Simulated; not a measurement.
# O5HYbSr2Re, a composed functional: a self-consistent calculation at fixed positions

Program: an electronic-structure code (development build), plane waves with its own PAW datasets. The cell is a crystal's, with a point defect. It was generated, and needn't be a real material.

## Input

Lengths are in Å, energies in eV and positions fractional. Keys for the starting density, mixing and convergence are left out.

```yaml
crystal:
  lattice:
    - [0.053166, 4.059911, 4.01297]
    - [4.034338, 0.020493, 4.045643]
    - [3.992325, 4.050571, 0.062506]
  atoms:
    - { symbol: O, position: [0.745764, 0.260959, 0.248425] }
    - { symbol: H, position: [0.227838, 0.783713, 0.237558] }
    - { symbol: O, position: [0.2286, 0.773817, 0.735629] }
    - { symbol: O, position: [0.772145, 0.231299, 0.758226] }
    - { symbol: O, position: [0.231303, 0.308189, 0.737101] }
    - { symbol: O, position: [0.732492, 0.774671, 0.261094] }
    - { symbol: Yb, position: [0.474068, 0.474459, 0.5444] }
    - { symbol: Sr, position: [0.265546, 0.198508, 0.29695] }
    - { symbol: Sr, position: [0.684586, 0.768662, 0.773074] }
    - { symbol: Re, position: [0.003147, 0.014599, 0.019384] }
kpoints:
  mp_grid: { grid: [4, 4, 4], shift: [0.5, 0.0, 0.5] }
magnetization:
  spin_polarized: false
scf:
  occupations: { method: gaussian, width: 0.1064 }
  lower_state_search: "off"
hamiltonian:
  pseudopotentials: { kind: paw }
  xc: { exchange: { rpw86: 0.17, b88: 0.83 }, correlation: lda }
basis:
  ecutwfc: 420
```

## Result

- Free energy: -35032.4152 eV per cell, -3503.2415 eV per atom (its zero depends on the PAW datasets)
- Energy extrapolated to zero smearing: -35032.3822 eV per cell
- Valence electrons: 90
- k-points at the start of the run: 32
- Spin: not polarised

Electrons near each atom are the smooth valence density's integral over a sphere (radii in Å: O 0.95, H 0.66, Yb 1.40, Sr 1.40, Re 1.40). The spheres may overlap, only waves up to 11 Å⁻¹ are summed, and the values aren't ionic charges.

| Atom | Electrons |
|---|---|
| O 1 | 5.83 |
| H 2 | 0.75 |
| O 3 | 5.79 |
| O 4 | 5.78 |
| O 5 | 6.08 |
| O 6 | 5.72 |
| Yb 7 | 23.81 |
| Sr 8 | 8.09 |
| Sr 9 | 8.06 |
| Re 10 | 14.06 |

Long-wave Fourier components of the smooth valence density, as its integral over the cell times exp(-iG·r), in electrons:

| h k l | d, Å | Re | Im |
|---|---|---|---|
| 1 1 1 | 4.683 | -8.00 | 1.24 |
| 0 1 0 | 4.651 | -5.35 | -8.06 |
| 1 0 0 | 4.600 | -10.4 | 0.55 |
| 0 0 1 | 4.586 | -9.97 | 8.81 |
| 1 0 1 | 4.045 | 32.1 | 0.39 |
| 1 1 0 | 3.997 | 22.6 | 2.66 |
| 0 1 1 | 3.986 | 22.7 | -4.79 |
| 1 2 1 | 2.857 | 19.9 | 6.23 |
| 2 1 1 | 2.854 | 25.8 | 4.82 |
| 1 1 2 | 2.843 | 26.0 | -9.34 |
| 1 -1 0 | 2.835 | 25.7 | 3.29 |
| 0 1 -1 | 2.833 | 25.2 | 10.1 |
| 1 0 -1 | 2.789 | 17.2 | 8.98 |
| 2 1 2 | 2.445 | -13.4 | -4.63 |

This state isn't known to be the ground state.
